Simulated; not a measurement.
# TeO2Cl2, PBE: a self-consistent calculation at fixed positions

Program: an electronic-structure code (development build), plane waves with its own PAW datasets. The system is an isolated atom, molecule or cluster in a periodic box.

## Input

Lengths are in Å, energies in eV and positions fractional. Keys for the starting density, mixing and convergence are left out.

```yaml
crystal:
  lattice:
    - [14.075967, 0.0, 0.0]
    - [0.0, 14.888301, 0.0]
    - [0.0, 0.0, 15.070363]
  atoms:
    - { symbol: Te, position: [0.519257136, 0.47813559, 0.518259865] }
    - { symbol: O, position: [0.586956313, 0.390507242, 0.494156187] }
    - { symbol: O, position: [0.476537672, 0.422867122, 0.614210404] }
    - { symbol: Cl, position: [0.413043687, 0.609492758, 0.559426951] }
    - { symbol: Cl, position: [0.576992267, 0.552078533, 0.385789596] }
kpoints:
  mp_grid: { grid: [1, 1, 1], shift: [0.0, 0.0, 0.0] }
magnetization:
  spin_polarized: false
scf:
  occupations: { method: fermi_dirac, width: 0.0419 }
  lower_state_search: "off"
hamiltonian:
  pseudopotentials: { kind: paw }
  xc: pbe
basis:
  ecutwfc: 420
```

## Result

- Free energy: -10267.6137 eV per cell, -2053.5227 eV per atom (its zero depends on the PAW datasets)
- Energy extrapolated to zero smearing: -10267.6094 eV per cell
- Valence electrons: 42
- k-points at the start of the run: 1
- Spin: not polarised

Electrons near each atom are the smooth valence density's integral over a sphere (radii in Å: Te 1.40, O 0.95, Cl 1.28). The spheres may overlap, only waves up to 11 Å⁻¹ are summed, and the values aren't ionic charges.

| Atom | Electrons |
|---|---|
| Te 1 | 15.28 |
| O 2 | 5.78 |
| O 3 | 5.62 |
| Cl 4 | 6.06 |
| Cl 5 | 6.11 |

Long-wave Fourier components of the smooth valence density, as its integral over the cell times exp(-iG·r), in electrons:

| h k l | d, Å | Re | Im |
|---|---|---|---|
| 0 0 1 | 15.070 | -37.2 | 3.55 |
| 0 1 0 | 14.888 | -36.8 | -2.28 |
| 1 0 0 | 14.076 | -38.0 | 3.70 |
| 0 1 1 | 10.591 | 34.5 | -0.36 |
| 0 1 -1 | 10.591 | 30.8 | 5.18 |
| 1 0 1 | 10.287 | 37.6 | -6.98 |
| 1 0 -1 | 10.287 | 29.9 | 0.30 |
| 1 1 0 | 10.228 | 36.6 | -1.04 |
| 1 -1 0 | 10.228 | 30.5 | -6.15 |
| 1 1 1 | 8.463 | -38.1 | 4.62 |
| 1 1 -1 | 8.463 | -27.8 | -3.33 |
| 1 -1 1 | 8.463 | -28.0 | 7.64 |
| 1 -1 -1 | 8.463 | -25.2 | 3.91 |
| 0 0 2 | 7.535 | 25.7 | -6.58 |

This state isn't known to be the ground state.
